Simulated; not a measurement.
# F6SnCu, PBE +U: a self-consistent calculation at fixed positions

Program: an electronic-structure code (development build), plane waves with its own PAW datasets. The cell matches entry 8103869 of the Crystallography Open Database, at 0.980 times its volume per atom.

## Input

Lengths are in Å, energies in eV and positions fractional. Keys for the starting density, mixing and convergence are left out.

```yaml
crystal:
  lattice:
    - [2.987574, 1.496236, 4.241075]
    - [-2.249396, 4.545323, 0.0]
    - [-2.479275, 1.496236, 4.241075]
  atoms:
    - { symbol: F, position: [0.748, 0.247, 0.123] }
    - { symbol: F, position: [0.252, 0.753, 0.877] }
    - { symbol: F, position: [0.737, 0.61, 0.529] }
    - { symbol: F, position: [0.263, 0.39, 0.471] }
    - { symbol: Sn, position: [0.5, 0.5, 0.0] }
    - { symbol: Cu, position: [0.0, 0.0, 0.0] }
    - { symbol: F, position: [0.25, 0.133, 0.114] }
    - { symbol: F, position: [0.75, 0.867, 0.886] }
kpoints:
  mp_grid: { grid: [4, 4, 5], shift: [0.5, 0.5, 0.5] }
magnetization:
  spin_polarized: true
scf:
  occupations: { method: fermi_dirac }
hamiltonian:
  pseudopotentials: { kind: paw }
  xc: pbe
  hubbard:
    projectors: all-electron-ortho-atomic
    sites: [{ species: Cu, l: d, u_eff: 6.34 }]
    double_counting: amf
basis:
  ecutwfc: 420
```

## Result

- Free energy: -17501.0223 eV per cell, -2187.6278 eV per atom (its zero depends on the PAW datasets)
- Energy extrapolated to zero smearing: -17501.0223 eV per cell
- Valence electrons: 75
- k-points at the start of the run: 40
- Spin: collinear
- Total spin moment of the cell: about 1.0 μB

Electrons near each atom are the smooth valence density's integral over a sphere (radii in Å: F 0.96, Sn 1.40, Cu 1.40). The spheres may overlap, only waves up to 11 Å⁻¹ are summed, and the values aren't ionic charges. The spin moments are the program's own, from other spheres that don't overlap.

| Atom | Electrons | Spin moment, μB |
|---|---|---|
| F 1 | 6.77 | 0.02 |
| F 2 | 6.77 | 0.02 |
| F 3 | 6.76 | 0.00 |
| F 4 | 6.76 | 0.00 |
| Sn 5 | 13.13 | 0.00 |
| Cu 6 | 18.73 | 0.89 |
| F 7 | 6.77 | 0.02 |
| F 8 | 6.77 | 0.02 |

Eigenvalues of the Hubbard occupation matrices (spin up; spin down):

- Cu 6 3d: 0.99 0.99 0.99 0.99 0.99; 0.11 0.99 0.99 1.00 1.00

Long-wave Fourier components of the smooth valence density, as its integral over the cell times exp(-iG·r), in electrons:

| h k l | d, Å | Re | Im |
|---|---|---|---|
| 1 0 0 | 4.599 | 4.81 | 0.00 |
| 0 1 0 | 4.286 | 5.03 | 0.00 |
| 1 0 1 | 4.241 | 5.23 | 0.00 |
| 0 1 1 | 4.183 | 5.84 | 0.00 |
| 0 0 1 | 3.849 | 30.8 | 0.00 |
| 1 1 1 | 3.691 | 30.0 | 0.00 |
| 1 -1 0 | 3.688 | 29.9 | 0.00 |
| 1 1 0 | 2.775 | 18.0 | 0.00 |
| 1 -1 -1 | 2.717 | 15.5 | 0.00 |
| 2 0 1 | 2.689 | 15.9 | 0.00 |
| 1 -1 1 | 2.611 | 8.97 | 0.00 |
| 1 1 2 | 2.565 | 5.02 | 0.00 |
| 0 2 1 | 2.535 | 5.64 | 0.00 |
| 1 0 -1 | 2.397 | 8.18 | 0.00 |

This state isn't known to be the ground state.
